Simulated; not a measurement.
# Os3Sm3Ge9, PBE: a self-consistent calculation at fixed positions

Program: an electronic-structure code (development build), plane waves with its own PAW datasets. The cell is disordered. It was generated, and needn't be a real material.

## Input

Lengths are in Å, energies in eV and positions fractional. Keys for the starting density, mixing and convergence are left out.

```yaml
crystal:
  lattice:
    - [6.781566, -1.576959, 1.221785]
    - [1.16053, 6.5454, 0.601105]
    - [-0.749805, -0.297176, 6.197952]
  atoms:
    - { symbol: Os, position: [0.481279, 0.670651, 0.692338] }
    - { symbol: Os, position: [0.929765, 0.973072, 0.976068] }
    - { symbol: Os, position: [0.636263, 0.050236, 0.731437] }
    - { symbol: Sm, position: [0.382368, 0.615889, 0.229099] }
    - { symbol: Sm, position: [0.870622, 0.546431, 0.819556] }
    - { symbol: Sm, position: [0.717192, 0.269361, 0.259977] }
    - { symbol: Ge, position: [0.39234, 0.993119, 0.450263] }
    - { symbol: Ge, position: [0.078109, 0.850593, 0.551782] }
    - { symbol: Ge, position: [0.332319, 0.319347, 0.599952] }
    - { symbol: Ge, position: [0.28948, 0.928272, 0.92868] }
    - { symbol: Ge, position: [0.41521, 0.266333, 0.96663] }
    - { symbol: Ge, position: [0.700516, 0.846592, 0.385008] }
    - { symbol: Ge, position: [0.977188, 0.677758, 0.237989] }
    - { symbol: Ge, position: [0.972902, 0.188833, 0.591949] }
    - { symbol: Ge, position: [0.176969, 0.198764, 0.261805] }
kpoints:
  mp_grid: { grid: [3, 3, 3], shift: [0.5, 0.5, 0.0] }
magnetization:
  spin_polarized: false
scf:
  occupations: { method: fermi_dirac }
  lower_state_search: "off"
hamiltonian:
  pseudopotentials: { kind: paw }
  xc: pbe
basis:
  ecutwfc: 420
```

## Result

- Free energy: -97524.8956 eV per cell, -6501.6597 eV per atom (its zero depends on the PAW datasets)
- Energy extrapolated to zero smearing: -97523.7257 eV per cell
- Valence electrons: 222
- k-points at the start of the run: 14
- Spin: not polarised

Electrons near each atom are the smooth valence density's integral over a sphere (radii in Å: Os 1.40, Sm 1.40, Ge 1.40). The spheres may overlap, only waves up to 11 Å⁻¹ are summed, and the values aren't ionic charges.

| Atom | Electrons |
|---|---|
| Os 1 | 14.78 |
| Os 2 | 14.72 |
| Os 3 | 14.88 |
| Sm 4 | 13.84 |
| Sm 5 | 13.74 |
| Sm 6 | 13.81 |
| Ge 7 | 13.48 |
| Ge 8 | 13.15 |
| Ge 9 | 13.19 |
| Ge 10 | 13.10 |
| Ge 11 | 13.28 |
| Ge 12 | 13.22 |
| Ge 13 | 13.18 |
| Ge 14 | 13.25 |
| Ge 15 | 13.13 |

Long-wave Fourier components of the smooth valence density, as its integral over the cell times exp(-iG·r), in electrons:

| h k l | d, Å | Re | Im |
|---|---|---|---|
| 1 0 0 | 7.048 | -6.40 | -9.92 |
| 0 1 0 | 6.668 | 31.1 | 0.08 |
| 0 0 1 | 6.234 | -16.6 | 3.32 |
| 1 -1 0 | 4.938 | 11.6 | -7.78 |
| 1 0 1 | 4.835 | -0.21 | -6.28 |
| 1 1 0 | 4.755 | -1.23 | 4.78 |
| 0 1 1 | 4.610 | -6.10 | 5.10 |
| 1 0 -1 | 4.520 | 7.28 | 9.88 |
| 0 1 -1 | 4.500 | -9.19 | -9.49 |
| 1 -1 1 | 3.928 | -2.40 | -21.4 |
| 1 1 1 | 3.901 | 13.8 | 7.61 |
| 1 -1 -1 | 3.817 | 1.00 | -17.3 |
| 1 1 -1 | 3.671 | 2.89 | 7.93 |
| 2 0 0 | 3.524 | 10.4 | 32.8 |

This state isn't known to be the ground state.
